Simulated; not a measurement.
# Bi2Pd, a composed functional: a self-consistent calculation at fixed positions

Program: an electronic-structure code (development build), plane waves with its own PAW datasets. The cell is a crystal's, with a point defect. It was generated, and needn't be a real material.

## Input

Lengths are in Å, energies in eV and positions fractional. Keys for the starting density, mixing and convergence are left out.

```yaml
crystal:
  lattice:
    - [4.190708, -0.05411, 0.025985]
    - [-2.142215, 3.892015, -0.046616]
    - [0.034954, -0.052226, 5.686129]
  atoms:
    - { symbol: Bi, position: [0.246214, 0.65501, 0.260216] }
    - { symbol: Bi, position: [0.609045, 0.339949, 0.765252] }
    - { symbol: Pd, position: [0.033081, 0.019685, 0.956057] }
kpoints:
  mp_grid: { grid: [3, 3, 2], shift: [0, 0, 0] }
magnetization:
  spin_polarized: false
scf:
  occupations: { method: methfessel_paxton, width: 0.0216 }
hamiltonian:
  pseudopotentials: { kind: paw }
  xc: { preset: r2scan0, exx: 0.052 }
basis:
  ecutwfc: 500
```

## Result

The hybrid ran on the mesh above. Its free energy and density were then corrected to a 5×5×3 mesh, by adding the change that an r2SCAN run showed between the two meshes.

- Free energy: -31805.9949 eV per cell, -10601.9983 eV per atom (its zero depends on the PAW datasets)
- Valence electrons: 48
- k-points at the start of the run: 10
- Spin: not polarised

Electrons near each atom are the smooth valence density's integral over a sphere (radii in Å: Bi 1.40, Pd 1.40). The spheres may overlap, only waves up to 11 Å⁻¹ are summed, and the values aren't ionic charges.

| Atom | Electrons |
|---|---|
| Bi 1 | 12.68 |
| Bi 2 | 12.89 |
| Pd 3 | 17.43 |

Long-wave Fourier components of the smooth valence density, as its integral over the cell times exp(-iG·r), in electrons:

| h k l | d, Å | Re | Im |
|---|---|---|---|
| 0 0 1 | 5.685 | 15.6 | 4.29 |
| 0 1 0 | 3.864 | 2.83 | -1.88 |
| 1 -1 0 | 3.722 | 4.23 | -5.47 |
| 1 0 0 | 3.645 | 5.98 | -6.22 |
| 0 1 -1 | 3.222 | -2.84 | -6.17 |
| 0 1 1 | 3.170 | 25.7 | 0.95 |
| 1 -1 1 | 3.142 | 24.8 | 7.11 |
| 1 -1 -1 | 3.087 | -0.89 | -11.1 |
| 1 0 1 | 3.072 | -1.89 | -4.64 |
| 1 0 -1 | 3.066 | 22.9 | 1.73 |
| 0 0 2 | 2.843 | -5.18 | 8.22 |
| 0 1 -2 | 2.309 | 12.8 | -4.62 |
| 1 -1 2 | 2.280 | 13.7 | 5.70 |
| 0 1 2 | 2.271 | 14.2 | 2.78 |

This state isn't known to be the ground state.
